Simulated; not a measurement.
# O3PbTi, PBE with spin-orbit coupling: a self-consistent calculation at fixed positions

Program: an electronic-structure code (development build), plane waves with its own PAW datasets. The cell is strained, with displaced atoms. It was generated, and needn't be a real material.

## Input

Lengths are in Å, energies in eV and positions fractional. Keys for the starting density, mixing and convergence are left out.

```yaml
crystal:
  lattice:
    - [3.79457479, -0.024955, -0.00223511]
    - [-0.024955, 3.74982465, -0.02306652]
    - [-0.00236731, -0.02443082, 4.05477475]
  atoms:
    - { symbol: O, position: [0.49206487, 0.97522185, 0.63186828] }
    - { symbol: O, position: [0.99955948, 0.51134436, 0.62463797] }
    - { symbol: O, position: [0.50042957, 0.50017541, 0.14145674] }
    - { symbol: Pb, position: [0.00068962, 0.98808723, 0.00591159] }
    - { symbol: Ti, position: [0.50240707, 0.5036283, 0.52369397], spin: 1, spin_axis: [-0.00058, -0.00603, 0.99998] }
kpoints:
  mp_grid: { grid: [5, 5, 5], shift: [0.5, 0.5, 0.5] }
magnetization:
  noncollinear: true
  spin_orbit: true
scf:
  occupations: { method: fermi_dirac }
hamiltonian:
  pseudopotentials: { kind: paw_fr }
  xc: pbe
basis:
  ecutwfc: 420
```

## Result

- Free energy: -16149.5363 eV per cell, -3229.9073 eV per atom (its zero depends on the PAW datasets)
- Energy extrapolated to zero smearing: -16149.5363 eV per cell
- Valence electrons: 44
- k-points at the start of the run: 125
- Spin: spinor wavefunctions, with every site's spin moment under 0.01 μB

Electrons near each atom are the smooth valence density's integral over a sphere (radii in Å: O 0.95, Pb 1.40, Ti 1.40). The spheres may overlap, only waves up to 11 Å⁻¹ are summed, and the values aren't ionic charges.

| Atom | Electrons |
|---|---|
| O 1 | 5.79 |
| O 2 | 5.77 |
| O 3 | 5.94 |
| Pb 4 | 11.96 |
| Ti 5 | 13.35 |

Long-wave Fourier components of the smooth valence density, as the integral over the cell of the density times exp(-iG·r), in electrons:

| h k l | d, Å | Re | Im |
|---|---|---|---|
| 0 0 1 | 4.054 | -3.09 | 4.36 |
| 1 0 0 | 3.794 | -4.34 | -0.13 |
| 0 1 0 | 3.749 | -4.42 | 2.02 |
| 1 0 -1 | 2.772 | 10.6 | -1.86 |
| 0 1 -1 | 2.770 | 11.8 | -2.44 |
| 1 0 1 | 2.769 | 10.9 | 1.89 |
| 0 1 1 | 2.736 | 10.2 | 1.77 |
| 1 -1 0 | 2.685 | 9.06 | -0.32 |
| 1 1 0 | 2.650 | 9.00 | -0.40 |
| 1 -1 1 | 2.247 | 6.65 | -7.78 |
| 1 -1 -1 | 2.231 | 6.83 | 6.69 |
| 1 1 -1 | 2.228 | 6.26 | 8.03 |
| 1 1 1 | 2.208 | 6.97 | -6.22 |
| 0 0 2 | 2.027 | 8.07 | -11.1 |

This state isn't known to be the ground state.
